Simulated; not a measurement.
# H8K4N4, r2SCAN: a self-consistent calculation at fixed positions

Program: an electronic-structure code (development build), plane waves with its own PAW datasets. The cell is a slab in vacuum. It was generated, and needn't be a real material.

## Input

Lengths are in Å, energies in eV and positions fractional. Keys for the starting density, mixing and convergence are left out.

```yaml
crystal:
  lattice:
    - [4.579528, 0.0, 0.0]
    - [-0.628852, -6.193053, 0.0]
    - [0.0, 0.0, 25.43717922]
  atoms:
    - { symbol: H, position: [0.284986, 0.882081, 0.48497554] }
    - { symbol: H, position: [0.299987, 0.883337, 0.63713522] }
    - { symbol: H, position: [0.701465, 0.112507, 0.40944166] }
    - { symbol: H, position: [0.721106, 0.129973, 0.56017752] }
    - { symbol: H, position: [0.720769, 0.119448, 0.47197156] }
    - { symbol: H, position: [0.711575, 0.128548, 0.62293791] }
    - { symbol: H, position: [0.291629, 0.879757, 0.39753352] }
    - { symbol: H, position: [0.277567, 0.899816, 0.55187567] }
    - { symbol: K, position: [0.245287, 0.295244, 0.36445653] }
    - { symbol: K, position: [0.212859, 0.294541, 0.51665769] }
    - { symbol: K, position: [0.775335, 0.697056, 0.43729887] }
    - { symbol: K, position: [0.759622, 0.710642, 0.59124852] }
    - { symbol: "N", position: [0.277123, 0.764327, 0.36286479] }
    - { symbol: "N", position: [0.286492, 0.79248, 0.51541038] }
    - { symbol: "N", position: [0.706248, 0.225956, 0.44229605] }
    - { symbol: "N", position: [0.701183, 0.223157, 0.59288571] }
kpoints:
  mp_grid: { grid: [4, 3, 1], shift: [0.0, 0.0, 0.0] }
magnetization:
  spin_polarized: false
scf:
  occupations: { method: fermi_dirac }
hamiltonian:
  pseudopotentials: { kind: paw }
  xc: r2scan
basis:
  ecutwfc: 500
efield:
  axis: 3
  dipole_correction: true
  amplitude: 0.063
```

## Result

- Free energy: -7836.0711 eV per cell, -489.7544 eV per atom (its zero depends on the PAW datasets)
- Energy extrapolated to zero smearing: -7835.9076 eV per cell
- Valence electrons: 64
- k-points at the start of the run: 7
- Spin: not polarised

Electrons near each atom are the smooth valence density's integral over a sphere (radii in Å: H 0.66, K 1.40, N 1.02). The spheres may overlap, only waves up to 11 Å⁻¹ are summed, and the values aren't ionic charges.

| Atom | Electrons |
|---|---|
| H 1 | 1.11 |
| H 2 | 0.52 |
| H 3 | 0.86 |
| H 4 | 0.98 |
| H 5 | 0.99 |
| H 6 | 1.06 |
| H 7 | 0.81 |
| H 8 | 0.78 |
| K 9 | 7.81 |
| K 10 | 7.83 |
| K 11 | 7.84 |
| K 12 | 7.82 |
| N 13 | 4.60 |
| N 14 | 5.13 |
| N 15 | 5.13 |
| N 16 | 5.16 |

Long-wave Fourier components of the smooth valence density, as its integral over the cell times exp(-iG·r), in electrons:

| h k l | d, Å | Re | Im |
|---|---|---|---|
| 0 0 1 | 25.437 | -54.2 | -5.92 |
| 0 0 2 | 12.719 | 30.5 | 6.80 |
| 0 0 3 | 8.479 | -5.42 | -1.94 |
| 0 0 4 | 6.359 | -9.63 | -4.52 |
| 0 1 0 | 6.193 | -0.18 | 0.09 |
| 0 1 1 | 6.017 | -1.47 | 1.68 |
| 0 1 -1 | 6.017 | 1.62 | -1.84 |
| 0 1 2 | 5.568 | 2.09 | -2.39 |
| 0 1 -2 | 5.568 | -1.72 | 2.27 |
| 0 0 5 | 5.087 | 11.4 | 7.13 |
| 0 1 3 | 5.001 | -1.19 | 1.97 |
| 0 1 -3 | 5.001 | 0.26 | -0.88 |
| 1 0 0 | 4.556 | -2.59 | -0.46 |
| 1 0 1 | 4.485 | -6.87 | -1.20 |

This state isn't known to be the ground state.
